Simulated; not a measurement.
# S4La, PBE: a self-consistent calculation at fixed positions

Program: an electronic-structure code (development build), plane waves with its own PAW datasets. The cell is a crystal's, with a point defect. It was generated, and needn't be a real material.

## Input

Lengths are in Å, energies in eV and positions fractional. Keys for the starting density, mixing and convergence are left out.

```yaml
crystal:
  lattice:
    - [4.14165, 0.066877, -0.007777]
    - [0.066877, 4.042995, -0.032856]
    - [-0.015528, -0.065606, 8.259104]
  atoms:
    - { symbol: S, position: [0.931959, 0.014567, 0.03797] }
    - { symbol: S, position: [0.490851, 0.565318, 0.976995] }
    - { symbol: La, position: [0.570373, 0.028444, 0.749206] }
    - { symbol: S, position: [0.997251, 0.468374, 0.635746] }
    - { symbol: S, position: [0.439599, 0.994378, 0.384197] }
kpoints:
  mp_grid: { grid: [4, 5, 2], shift: [0.0, 0.0, 0.0] }
magnetization:
  spin_polarized: false
scf:
  occupations: { method: fermi_dirac }
  lower_state_search: "off"
hamiltonian:
  pseudopotentials: { kind: paw }
  xc: pbe
basis:
  ecutwfc: 420
```

## Result

- Free energy: -9858.9962 eV per cell, -1971.7992 eV per atom (its zero depends on the PAW datasets)
- Energy extrapolated to zero smearing: -9858.8722 eV per cell
- Valence electrons: 35
- k-points at the start of the run: 22
- Spin: not polarised

Electrons near each atom are the smooth valence density's integral over a sphere (radii in Å: S 1.32, La 1.40). The spheres may overlap, only waves up to 11 Å⁻¹ are summed, and the values aren't ionic charges.

| Atom | Electrons |
|---|---|
| S 1 | 4.93 |
| S 2 | 5.08 |
| La 3 | 8.27 |
| S 4 | 5.18 |
| S 5 | 4.81 |

Long-wave Fourier components of the smooth valence density, as its integral over the cell times exp(-iG·r), in electrons:

| h k l | d, Å | Re | Im |
|---|---|---|---|
| 0 0 1 | 8.258 | 2.84 | 9.28 |
| 1 0 0 | 4.140 | -5.56 | 2.68 |
| 0 0 2 | 4.129 | 0.71 | -0.69 |
| 0 1 0 | 4.041 | 6.10 | -0.56 |
| 1 0 -1 | 3.706 | 2.63 | 3.46 |
| 1 0 1 | 3.696 | -3.20 | 0.68 |
| 0 1 -1 | 3.653 | -1.41 | 2.18 |
| 0 1 1 | 3.607 | 1.14 | 0.62 |
| 1 1 0 | 2.940 | -3.12 | 0.69 |
| 1 0 -2 | 2.929 | 1.05 | 5.37 |
| 1 0 2 | 2.919 | 3.75 | -7.27 |
| 0 1 -2 | 2.911 | -2.02 | -1.47 |
| 0 1 2 | 2.865 | -3.89 | 4.39 |
| 1 -1 0 | 2.846 | -3.96 | 2.84 |

This state isn't known to be the ground state.
